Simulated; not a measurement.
# Rh2SeGe2, LDA: a self-consistent calculation at fixed positions

Program: an electronic-structure code (development build), plane waves with its own PAW datasets. The cell is a known structure type with other elements put in, at an estimated volume. It was generated, and needn't be a real material.

## Input

Lengths are in Å, energies in eV and positions fractional. Keys for the starting density, mixing and convergence are left out.

```yaml
crystal:
  lattice:
    - [0.0, 4.10633368, 0.0]
    - [4.10633368, 0.0, 0.0]
    - [2.05316684, 2.05316684, -5.06618902]
  atoms:
    - { symbol: Rh, position: [0.75, 0.25, 0.5], spin: 1, spin_axis: [-0.85666, 0.45884, 0.23578] }
    - { symbol: Rh, position: [0.25, 0.75, 0.5], spin: 1, spin_axis: [0.16404, 0.92013, 0.35561] }
    - { symbol: Se, position: [0.0, 0.0, 0.0] }
    - { symbol: Ge, position: [0.362, 0.362, 0.276] }
    - { symbol: Ge, position: [0.638, 0.638, 0.724] }
kpoints:
  mp_grid: { grid: [5, 5, 4], shift: [0.5, 0.5, 0.0] }
magnetization:
  noncollinear: true
  spin_orbit: false
scf:
  occupations: { method: fermi_dirac, width: 0.0784 }
hamiltonian:
  pseudopotentials: { kind: paw }
  xc: lda
basis:
  ecutwfc: 420
```

## Result

- Free energy: -26372.0934 eV per cell, -5274.4187 eV per atom (its zero depends on the PAW datasets)
- Energy extrapolated to zero smearing: -26372.0608 eV per cell
- Valence electrons: 78
- k-points at the start of the run: 33
- Spin: spinor wavefunctions, with every site's spin moment under 0.01 μB

Electrons near each atom are the smooth valence density's integral over a sphere (radii in Å: Rh 1.40, Se 1.40, Ge 1.40). The spheres may overlap, only waves up to 11 Å⁻¹ are summed, and the values aren't ionic charges.

| Atom | Electrons |
|---|---|
| Rh 1 | 16.60 |
| Rh 2 | 16.60 |
| Se 3 | 14.72 |
| Ge 4 | 13.46 |
| Ge 5 | 13.46 |

Long-wave Fourier components of the smooth valence density, as its integral over the cell times exp(-iG·r), in electrons:

| h k l | d, Å | Re | Im |
|---|---|---|---|
| 0 0 1 | 5.066 | -18.7 | 0.00 |
| 0 1 0 | 3.806 | -1.72 | 0.00 |
| 0 1 1 | 3.806 | -1.72 | 0.00 |
| 1 0 0 | 3.806 | -1.72 | 0.00 |
| 1 0 1 | 3.806 | -1.72 | 0.00 |
| 1 1 1 | 2.904 | 8.61 | 0.00 |
| 1 -1 0 | 2.904 | 8.60 | 0.00 |
| 0 1 2 | 2.608 | 25.1 | 0.00 |
| 0 1 -1 | 2.608 | 25.1 | 0.00 |
| 1 0 2 | 2.608 | 25.1 | 0.00 |
| 1 0 -1 | 2.608 | 25.1 | 0.00 |
| 0 0 2 | 2.533 | 11.5 | 0.00 |
| 1 1 0 | 2.519 | 24.8 | 0.00 |
| 1 1 2 | 2.519 | 24.8 | 0.00 |

This state isn't known to be the ground state.
